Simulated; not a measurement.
# F16Cd4Mo4, PBE +U: a self-consistent calculation at fixed positions

Program: an electronic-structure code (development build), plane waves with its own PAW datasets. The cell is a known structure type with other elements put in, at an estimated volume. It was generated, and needn't be a real material.

## Input

Lengths are in Å, energies in eV and positions fractional. Keys for the starting density, mixing and convergence are left out.

```yaml
crystal:
  lattice:
    - [5.387824, 5.387824, 0.0]
    - [8.081736, 2.693912, -5.83073]
    - [2.693912, 8.081736, -5.83073]
  atoms:
    - { symbol: F, position: [0.385, 0.96, 0.85] }
    - { symbol: F, position: [0.885, 0.46, 0.35] }
    - { symbol: F, position: [0.495, 0.71, 0.6] }
    - { symbol: F, position: [0.995, 0.21, 0.1] }
    - { symbol: F, position: [0.495, 0.35, 0.46] }
    - { symbol: F, position: [0.995, 0.85, 0.96] }
    - { symbol: F, position: [0.385, 0.1, 0.21] }
    - { symbol: F, position: [0.885, 0.6, 0.71] }
    - { symbol: F, position: [0.365, 0.54, 0.15] }
    - { symbol: F, position: [0.865, 0.04, 0.65] }
    - { symbol: F, position: [0.255, 0.79, 0.4] }
    - { symbol: F, position: [0.755, 0.29, 0.9] }
    - { symbol: F, position: [0.255, 0.15, 0.54] }
    - { symbol: F, position: [0.755, 0.65, 0.04] }
    - { symbol: F, position: [0.365, 0.4, 0.79] }
    - { symbol: F, position: [0.865, 0.9, 0.29] }
    - { symbol: Cd, position: [0.0, 0.5, 0.5] }
    - { symbol: Cd, position: [0.5, 0.0, 0.0] }
    - { symbol: Cd, position: [0.25, 0.5, 0.0] }
    - { symbol: Cd, position: [0.75, 0.0, 0.5] }
    - { symbol: Mo, position: [0.0, 0.0, 0.0], spin: 2.0 }
    - { symbol: Mo, position: [0.5, 0.5, 0.5], spin: 2.0 }
    - { symbol: Mo, position: [0.25, 0.0, 0.5], spin: 2.0 }
    - { symbol: Mo, position: [0.75, 0.5, 0.0], spin: 2.0 }
kpoints:
  mp_grid: { grid: [4, 3, 3], shift: [0.0, 0.5, 0.5] }
magnetization:
  spin_polarized: true
scf:
  occupations: { method: fermi_dirac }
hamiltonian:
  pseudopotentials: { kind: paw }
  xc: pbe
  hubbard:
    sites: [{ species: Mo, l: d, u_eff: 2.55 }]
    projectors: all-electron-ortho-atomic
basis:
  ecutwfc: 420
```

## Result

- Free energy: -65758.0281 eV per cell, -2739.9178 eV per atom (its zero depends on the PAW datasets)
- Energy extrapolated to zero smearing: -65757.9703 eV per cell
- Valence electrons: 248
- k-points at the start of the run: 19 (the crystal's symmetry wasn't imposed)
- Spin: collinear

Electrons near each atom are the smooth valence density's integral over a sphere (radii in Å: F 0.96, Cd 1.40, Mo 1.40). The spheres may overlap, only waves up to 11 Å⁻¹ are summed, and the values aren't ionic charges. The spin moments are the program's own, from other spheres that don't overlap.

| Atom | Electrons | Spin moment, μB |
|---|---|---|
| F 1 | 6.76 | 0.03 |
| F 2 | 6.76 | 0.03 |
| F 3 | 6.76 | 0.01 |
| F 4 | 6.76 | 0.01 |
| F 5 | 6.76 | 0.03 |
| F 6 | 6.76 | 0.03 |
| F 7 | 6.76 | 0.01 |
| F 8 | 6.76 | 0.01 |
| F 9 | 6.76 | 0.03 |
| F 10 | 6.76 | 0.03 |
| F 11 | 6.76 | 0.01 |
| F 12 | 6.76 | 0.01 |
| F 13 | 6.76 | 0.03 |
| F 14 | 6.76 | 0.03 |
| F 15 | 6.76 | 0.01 |
| F 16 | 6.76 | 0.01 |
| Cd 17 | 18.58 | 0.00 |
| Cd 18 | 18.58 | 0.00 |
| Cd 19 | 18.58 | 0.00 |
| Cd 20 | 18.58 | 0.00 |
| Mo 21 | 13.26 | 0.49 |
| Mo 22 | 13.26 | 0.49 |
| Mo 23 | 13.26 | 0.49 |
| Mo 24 | 13.26 | 0.49 |

Long-wave Fourier components of the smooth valence density, as its integral over the cell times exp(-iG·r), in electrons:

| h k l | d, Å | Re | Im |
|---|---|---|---|
| 1 0 1 | 4.891 | -7.98 | -7.98 |
| 1 1 0 | 4.891 | -8.08 | 8.08 |
| 1 1 2 | 4.891 | -7.98 | 7.98 |
| 1 2 1 | 4.891 | -8.08 | -8.08 |
| 2 1 1 | 3.189 | 88.5 | 0.00 |
| 0 2 0 | 3.189 | 88.2 | 0.00 |
| 2 3 3 | 3.189 | 88.5 | 0.00 |
| 0 0 2 | 3.189 | 88.2 | 0.00 |
| 1 -1 0 | 3.152 | -0.88 | 0.88 |
| 1 0 -1 | 3.152 | -1.05 | -1.05 |
| 1 2 3 | 3.152 | -0.88 | -0.88 |
| 1 3 2 | 3.152 | -1.05 | 1.05 |
| 0 2 2 | 2.915 | 20.0 | 0.00 |
| 2 3 1 | 2.694 | 28.8 | 0.00 |

This state isn't known to be the ground state.
